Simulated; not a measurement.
# Ru8As16Ni, a composed functional: a self-consistent calculation at fixed positions

Program: an electronic-structure code (development build), plane waves with its own PAW datasets. The cell is a crystal's, with a point defect. It was generated, and needn't be a real material.

## Input

Lengths are in Å, energies in eV and positions fractional. Keys for the starting density, mixing and convergence are left out.

```yaml
crystal:
  lattice:
    - [5.327734, -0.007397, -6.284256]
    - [-0.047819, 6.278477, 3.106114]
    - [5.355165, -0.088596, 6.309335]
  atoms:
    - { symbol: Ru, position: [0.008364, 0.991945, 0.020587] }
    - { symbol: Ru, position: [0.491014, 0.008738, 0.502574] }
    - { symbol: Ru, position: [0.251055, 0.985669, 0.765794] }
    - { symbol: Ru, position: [0.783486, 0.006979, 0.236922] }
    - { symbol: Ru, position: [0.234977, 0.487844, 0.252692] }
    - { symbol: Ru, position: [0.008999, 0.491172, 0.511737] }
    - { symbol: Ru, position: [0.757935, 0.517209, 0.737606] }
    - { symbol: Ru, position: [0.52533, 0.510624, 0.998622] }
    - { symbol: As, position: [0.419862, 0.390022, 0.746838] }
    - { symbol: As, position: [0.175058, 0.337138, 0.018141] }
    - { symbol: As, position: [0.954534, 0.398083, 0.227835] }
    - { symbol: As, position: [0.677309, 0.362837, 0.498178] }
    - { symbol: As, position: [0.322924, 0.638896, 0.472688] }
    - { symbol: As, position: [0.039099, 0.622909, 0.774166] }
    - { symbol: As, position: [0.833424, 0.613088, 0.007806] }
    - { symbol: As, position: [0.561643, 0.606314, 0.265128] }
    - { symbol: As, position: [0.25321, 0.126371, 0.419003] }
    - { symbol: As, position: [0.745139, 0.152023, 0.917956] }
    - { symbol: As, position: [0.511645, 0.132262, 0.196304] }
    - { symbol: As, position: [0.998235, 0.121103, 0.667684] }
    - { symbol: As, position: [0.013881, 0.849408, 0.319963] }
    - { symbol: As, position: [0.520038, 0.884874, 0.80171] }
    - { symbol: As, position: [0.257829, 0.910505, 0.078979] }
    - { symbol: As, position: [0.776129, 0.864547, 0.571107] }
    - { symbol: Ni, position: [0.744875, 0.852603, 0.852407] }
kpoints:
  mp_grid: { grid: [3, 3, 3], shift: [0.5, 0.0, 0.0] }
magnetization:
  spin_polarized: false
scf:
  occupations: { method: fermi_dirac, width: 0.1304 }
  lower_state_search: "off"
hamiltonian:
  pseudopotentials: { kind: paw }
  xc: { exchange: { pbe: 0.17, rpbe: 0.83 }, correlation: lyp }
basis:
  ecutwfc: 420
```

## Result

- Free energy: -130671.5200 eV per cell, -5226.8608 eV per atom (its zero depends on the PAW datasets)
- Energy extrapolated to zero smearing: -130671.2074 eV per cell
- Valence electrons: 386
- k-points at the start of the run: 14
- Spin: not polarised

Electrons near each atom are the smooth valence density's integral over a sphere (radii in Å: Ru 1.40, As 1.40, Ni 1.38). The spheres may overlap, only waves up to 11 Å⁻¹ are summed, and the values aren't ionic charges.

| Atom | Electrons |
|---|---|
| Ru 1 | 15.66 |
| Ru 2 | 15.55 |
| Ru 3 | 15.23 |
| Ru 4 | 15.23 |
| Ru 5 | 15.69 |
| Ru 6 | 15.32 |
| Ru 7 | 15.70 |
| Ru 8 | 15.40 |
| As 9 | 14.13 |
| As 10 | 14.26 |
| As 11 | 14.61 |
| As 12 | 14.31 |
| As 13 | 14.35 |
| As 14 | 14.46 |
| As 15 | 14.90 |
| As 16 | 14.21 |
| As 17 | 14.31 |
| As 18 | 14.30 |
| As 19 | 14.26 |
| As 20 | 14.32 |
| As 21 | 14.42 |
| As 22 | 15.04 |
| As 23 | 14.43 |
| As 24 | 14.43 |
| Ni 25 | 19.19 |

Long-wave Fourier components of the smooth valence density, as its integral over the cell times exp(-iG·r), in electrons:

| h k l | d, Å | Re | Im |
|---|---|---|---|
| 0 0 1 | 7.816 | 9.90 | 7.46 |
| 1 0 0 | 7.724 | 8.44 | 17.0 |
| 0 1 0 | 6.298 | 8.42 | 10.4 |
| 1 -1 0 | 5.855 | 14.9 | -2.35 |
| 0 1 1 | 5.790 | -7.84 | 13.2 |
| 1 0 -1 | 5.662 | 30.3 | 15.5 |
| 1 -1 -1 | 5.603 | 15.9 | -6.45 |
| 1 0 1 | 5.341 | -18.6 | 8.31 |
| 0 1 -1 | 4.330 | 19.8 | -5.13 |
| 1 1 0 | 4.273 | -17.7 | 5.32 |
| 1 -1 1 | 4.109 | 36.1 | 8.54 |
| 1 1 1 | 4.038 | 20.8 | -15.9 |
| 0 0 2 | 3.908 | -10.0 | 10.8 |
| 2 -1 0 | 3.873 | -7.74 | 9.66 |

This state isn't known to be the ground state.
